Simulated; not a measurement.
# Ag4Si4Eu2, PBE: a self-consistent calculation at fixed positions

Program: an electronic-structure code (development build), plane waves with its own PAW datasets. The cell is strained, with displaced atoms. It was generated, and needn't be a real material.

## Input

Lengths are in Å, energies in eV and positions fractional. Keys for the starting density, mixing and convergence are left out.

```yaml
crystal:
  lattice:
    - [-2.241302, 6.461416, 5.238221]
    - [4.283172, -0.028092, -0.047302]
    - [2.185117, 2.145013, -5.250465]
  atoms:
    - { symbol: Ag, position: [0.369822, 0.256229, 0.882949], spin: 0.0 }
    - { symbol: Ag, position: [0.873723, 0.248476, 0.369879], spin: 0.0 }
    - { symbol: Ag, position: [0.132345, 0.768362, 0.637483], spin: 0.0 }
    - { symbol: Ag, position: [0.609248, 0.729241, 0.109251], spin: 0.0 }
    - { symbol: Si, position: [0.188078, 0.406307, 0.426947], spin: 0.0 }
    - { symbol: Si, position: [0.679914, 0.372758, 0.930937], spin: 0.0 }
    - { symbol: Si, position: [0.313373, 0.608467, 0.072825], spin: 0.0 }
    - { symbol: Si, position: [0.823147, 0.609203, 0.583021], spin: 0.0 }
    - { symbol: Eu, position: [0.00488, 0.001281, 0.007293], spin: 7.0 }
    - { symbol: Eu, position: [0.495093, 0.997848, 0.488766], spin: -7.0 }
kpoints:
  mp_grid: { grid: [3, 5, 4], shift: [0.0, 0.5, 0.0] }
magnetization:
  spin_polarized: true
scf:
  occupations: { method: fermi_dirac, width: 0.0417 }
hamiltonian:
  pseudopotentials: { kind: paw }
  xc: pbe
basis:
  ecutwfc: 420
```

## Result

- Free energy: -50441.4638 eV per cell, -5044.1464 eV per atom (its zero depends on the PAW datasets)
- Energy extrapolated to zero smearing: -50441.4463 eV per cell
- Valence electrons: 126
- k-points at the start of the run: 31
- Spin: collinear
- Total spin moment of the cell: about 0.0 μB

Electrons near each atom are the smooth valence density's integral over a sphere (radii in Å: Ag 1.40, Si 1.40, Eu 1.40). The spheres may overlap, only waves up to 11 Å⁻¹ are summed, and the values aren't ionic charges. The spin moments are the program's own, from other spheres that don't overlap.

| Atom | Electrons | Spin moment, μB |
|---|---|---|
| Ag 1 | 18.36 | 0.00 |
| Ag 2 | 18.28 | 0.00 |
| Ag 3 | 18.33 | 0.00 |
| Ag 4 | 18.33 | 0.00 |
| Si 5 | 3.42 | 0.00 |
| Si 6 | 3.42 | 0.00 |
| Si 7 | 3.57 | 0.00 |
| Si 8 | 3.34 | 0.00 |
| Eu 9 | 14.78 | 6.68 |
| Eu 10 | 14.78 | -6.68 |

Long-wave Fourier components of the smooth valence density, as the integral over the cell of the density times exp(-iG·r), in electrons:

| h k l | d, Å | Re | Im |
|---|---|---|---|
| 1 0 0 | 7.949 | -1.43 | -3.28 |
| 0 0 1 | 5.421 | 3.14 | -0.41 |
| 1 0 -1 | 5.223 | -37.6 | -1.82 |
| 1 -1 -1 | 3.993 | 19.6 | -0.58 |
| 1 0 1 | 3.983 | 16.9 | 0.08 |
| 2 0 0 | 3.974 | 18.9 | 0.40 |
| 0 1 0 | 3.932 | 17.1 | -0.16 |
| 1 -1 0 | 3.778 | 1.38 | -0.62 |
| 0 1 1 | 3.766 | -5.54 | 1.16 |
| 2 0 -1 | 3.754 | -0.27 | 2.08 |
| 2 -1 -1 | 3.399 | -3.02 | -0.49 |
| 1 1 0 | 3.316 | 4.20 | -3.81 |
| 2 -1 0 | 3.055 | -27.0 | -2.72 |
| 1 1 1 | 3.015 | -26.0 | -0.81 |

This state isn't known to be the ground state.
